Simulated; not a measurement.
# Hg2La2Cs2Se6, r2SCAN: a self-consistent calculation at fixed positions

Program: an electronic-structure code (development build), plane waves with its own PAW datasets. The cell is strained, with displaced atoms. It was generated, and needn't be a real material.

## Input

Lengths are in Å, energies in eV and positions fractional. Keys for the starting density, mixing and convergence are left out.

```yaml
crystal:
  lattice:
    - [4.419296, 0.0271, 0.096901]
    - [2.161215, -7.986195, -0.167546]
    - [-0.251164, -0.313262, -11.640494]
  atoms:
    - { symbol: Hg, position: [0.388821, 0.116586, 0.740436] }
    - { symbol: Hg, position: [0.562154, 0.875536, 0.264276] }
    - { symbol: La, position: [0.96694, 0.012694, 0.998246] }
    - { symbol: La, position: [0.972516, 0.027514, 0.487549] }
    - { symbol: Cs, position: [0.683208, 0.538165, 0.74773] }
    - { symbol: Cs, position: [0.220663, 0.514988, 0.256069] }
    - { symbol: Se, position: [0.353396, 0.220013, 0.969853] }
    - { symbol: Se, position: [0.696167, 0.701431, 0.418862] }
    - { symbol: Se, position: [0.619508, 0.739937, 0.043829] }
    - { symbol: Se, position: [0.461129, 0.258285, 0.583628] }
    - { symbol: Se, position: [0.061916, 0.882584, 0.753471] }
    - { symbol: Se, position: [0.952875, 0.116207, 0.236144] }
kpoints:
  mp_grid: { grid: [4, 3, 2], shift: [0.0, 0.5, 0.5] }
magnetization:
  spin_polarized: false
scf:
  occupations: { method: fermi_dirac }
  lower_state_search: "off"
hamiltonian:
  pseudopotentials: { kind: paw }
  xc: r2scan
basis:
  ecutwfc: 500
```

## Result

- Free energy: -84440.1624 eV per cell, -7036.6802 eV per atom (its zero depends on the PAW datasets)
- Energy extrapolated to zero smearing: -84440.1621 eV per cell
- Valence electrons: 176
- k-points at the start of the run: 12
- Spin: not polarised

Electrons near each atom are the smooth valence density's integral over a sphere (radii in Å: Hg 1.40, La 1.40, Cs 1.40, Se 1.40). The spheres may overlap, only waves up to 11 Å⁻¹ are summed, and the values aren't ionic charges.

| Atom | Electrons |
|---|---|
| Hg 1 | 18.78 |
| Hg 2 | 18.76 |
| La 3 | 8.21 |
| La 4 | 8.06 |
| Cs 5 | 6.68 |
| Cs 6 | 6.72 |
| Se 7 | 15.13 |
| Se 8 | 15.30 |
| Se 9 | 15.00 |
| Se 10 | 15.39 |
| Se 11 | 15.04 |
| Se 12 | 15.04 |

Long-wave Fourier components of the smooth valence density, as its integral over the cell times exp(-iG·r), in electrons:

| h k l | d, Å | Re | Im |
|---|---|---|---|
| 0 0 1 | 11.620 | 1.81 | -1.70 |
| 0 1 0 | 7.991 | 49.3 | 0.63 |
| 0 1 1 | 6.755 | 30.9 | 2.90 |
| 0 1 -1 | 6.426 | -18.4 | -2.77 |
| 0 0 2 | 5.810 | -19.5 | -1.61 |
| 0 1 2 | 4.823 | -35.8 | -6.27 |
| 0 1 -2 | 4.584 | -4.40 | -3.62 |
| 1 0 0 | 4.268 | -25.1 | 4.48 |
| 1 1 0 | 4.245 | -25.8 | -4.82 |
| 1 0 -1 | 4.081 | -25.9 | -4.64 |
| 1 1 -1 | 4.023 | 15.9 | -11.4 |
| 0 2 0 | 3.995 | -23.5 | -18.1 |
| 1 1 1 | 3.953 | -25.1 | -3.38 |
| 1 0 1 | 3.936 | 27.8 | -12.9 |

This state isn't known to be the ground state.
